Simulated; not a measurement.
# SnCs2As2S6, a composed functional: a self-consistent calculation at fixed positions

Program: an electronic-structure code (development build), plane waves with its own PAW datasets. The cell is a known structure type with other elements put in, then strained and with its atoms displaced. It was generated, and needn't be a real material.

## Input

Lengths are in Å, energies in eV and positions fractional. Keys for the starting density, mixing and convergence are left out.

```yaml
crystal:
  lattice:
    - [7.088776, 0.044758, -0.021878]
    - [-3.505626, 6.107898, 0.021254]
    - [-0.023463, 0.012774, 7.583092]
  atoms:
    - { symbol: Sn, position: [0.07789, 0.035545, 0.009611] }
    - { symbol: Cs, position: [0.322263, 0.667327, 0.385958] }
    - { symbol: Cs, position: [0.663701, 0.334988, 0.623451] }
    - { symbol: As, position: [0.344426, 0.643653, 0.938828] }
    - { symbol: As, position: [0.661751, 0.325383, 0.018888] }
    - { symbol: S, position: [0.212446, 0.344944, 0.770942] }
    - { symbol: S, position: [0.64895, 0.849504, 0.792195] }
    - { symbol: S, position: [0.134104, 0.802508, 0.768235] }
    - { symbol: S, position: [0.805144, 0.637594, 0.235768] }
    - { symbol: S, position: [0.3359, 0.092984, 0.227752] }
    - { symbol: S, position: [0.887769, 0.246369, 0.264513] }
kpoints:
  mp_grid: { grid: [3, 3, 3], shift: [0.5, 0.5, 0.0] }
magnetization:
  spin_polarized: false
scf:
  occupations: { method: gaussian, width: 0.0658 }
  lower_state_search: "off"
hamiltonian:
  pseudopotentials: { kind: paw }
  xc: { exchange: rpbe, correlation: vwn5 }
basis:
  ecutwfc: 420
```

## Result

- Free energy: -32916.2455 eV per cell, -2992.3860 eV per atom (its zero depends on the PAW datasets)
- Energy extrapolated to zero smearing: -32916.2455 eV per cell
- Valence electrons: 98
- k-points at the start of the run: 14
- Spin: not polarised

Electrons near each atom are the smooth valence density's integral over a sphere (radii in Å: Sn 1.40, Cs 1.40, As 1.40, S 1.32). The spheres may overlap, only waves up to 11 Å⁻¹ are summed, and the values aren't ionic charges.

| Atom | Electrons |
|---|---|
| Sn 1 | 12.11 |
| Cs 2 | 6.75 |
| Cs 3 | 6.76 |
| As 4 | 14.06 |
| As 5 | 13.63 |
| S 6 | 5.38 |
| S 7 | 5.33 |
| S 8 | 5.23 |
| S 9 | 5.15 |
| S 10 | 5.33 |
| S 11 | 5.12 |

Long-wave Fourier components of the smooth valence density, as its integral over the cell times exp(-iG·r), in electrons:

| h k l | d, Å | Re | Im |
|---|---|---|---|
| 0 0 1 | 7.583 | 31.7 | 2.87 |
| 1 0 0 | 6.170 | -5.83 | -6.37 |
| 0 1 0 | 6.130 | -6.62 | -3.09 |
| 1 -1 0 | 6.103 | -4.41 | -3.46 |
| 1 0 -1 | 4.795 | -5.55 | -0.14 |
| 1 0 1 | 4.777 | 5.33 | -8.26 |
| 0 1 1 | 4.775 | -3.28 | -5.54 |
| 1 -1 -1 | 4.771 | 13.3 | -3.94 |
| 0 1 -1 | 4.759 | 8.66 | -0.82 |
| 1 -1 1 | 4.738 | -1.72 | -1.12 |
| 0 0 2 | 3.792 | 8.17 | 6.57 |
| 1 1 0 | 3.560 | 29.3 | -6.67 |
| 2 -1 0 | 3.544 | 29.3 | -9.06 |
| 1 -2 0 | 3.521 | 30.6 | -6.45 |

This state isn't known to be the ground state.
